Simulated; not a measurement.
# S2CuSc, B3LYP: a self-consistent calculation at fixed positions

Program: an electronic-structure code (development build), plane waves with its own PAW datasets. The cell matches entry 1527295 of the Crystallography Open Database, at 1.030 times its volume per atom.

## Input

Lengths are in Å, energies in eV and positions fractional. Keys for the starting density, mixing and convergence are left out.

```yaml
crystal:
  lattice:
    - [1.885179, 3.265223, 0.0]
    - [-1.885179, 3.265223, 0.0]
    - [0.0, 0.0, 6.158531]
  atoms:
    - { symbol: S, position: [0.3333, 0.3334, 0.776], spin: 0.0 }
    - { symbol: S, position: [0.6667, 0.6666, 0.2542], spin: 0.0 }
    - { symbol: Cu, position: [0.3333, 0.3334, 0.4126], spin: 1.0 }
    - { symbol: Sc, position: [0.0, 0.0, 0.0], spin: 0.0 }
kpoints:
  mp_grid: { grid: [3, 3, 2], shift: [0, 0, 0] }
magnetization:
  spin_polarized: true
scf:
  occupations: { method: methfessel_paxton, width: 0.0187 }
hamiltonian:
  pseudopotentials: { kind: paw }
  xc: b3lyp
basis:
  ecutwfc: 420
```

## Result

The hybrid ran on the mesh above. Its free energy and density were then corrected to a 6×6×3 mesh, by adding the change that a BLYP run showed between the two meshes.

- Free energy: -10593.3333 eV per cell, -2648.3333 eV per atom (its zero depends on the PAW datasets)
- Valence electrons: 42
- k-points at the start of the run: 8
- Spin: collinear, with every site's spin moment under 0.01 μB

Electrons near each atom are the smooth valence density's integral over a sphere (radii in Å: S 1.32, Cu 1.40, Sc 1.40). The spheres may overlap, only waves up to 11 Å⁻¹ are summed, and the values aren't ionic charges.

| Atom | Electrons |
|---|---|
| S 1 | 5.50 |
| S 2 | 5.53 |
| Cu 3 | 18.71 |
| Sc 4 | 9.44 |

Long-wave Fourier components of the smooth valence density, as its integral over the cell times exp(-iG·r), in electrons:

| h k l | d, Å | Re | Im |
|---|---|---|---|
| 0 0 1 | 6.159 | -5.17 | -9.21 |
| 0 1 0 | 3.265 | -4.00 | -13.1 |
| 1 1 0 | 3.265 | -3.99 | 13.1 |
| 1 0 0 | 3.265 | -3.99 | -13.1 |
| 0 0 2 | 3.079 | 7.69 | 14.2 |
| 0 1 1 | 2.885 | 9.76 | 14.0 |
| 0 1 -1 | 2.885 | 14.2 | 6.41 |
| 1 0 1 | 2.885 | 9.75 | 14.0 |
| 1 0 -1 | 2.885 | 14.1 | 6.43 |
| 1 1 1 | 2.885 | 14.1 | -6.43 |
| 1 1 -1 | 2.885 | 9.75 | -14.0 |
| 0 1 2 | 2.240 | 13.2 | -10.8 |
| 0 1 -2 | 2.240 | -6.91 | 0.82 |
| 1 0 2 | 2.240 | 13.2 | -10.8 |

This state isn't known to be the ground state.
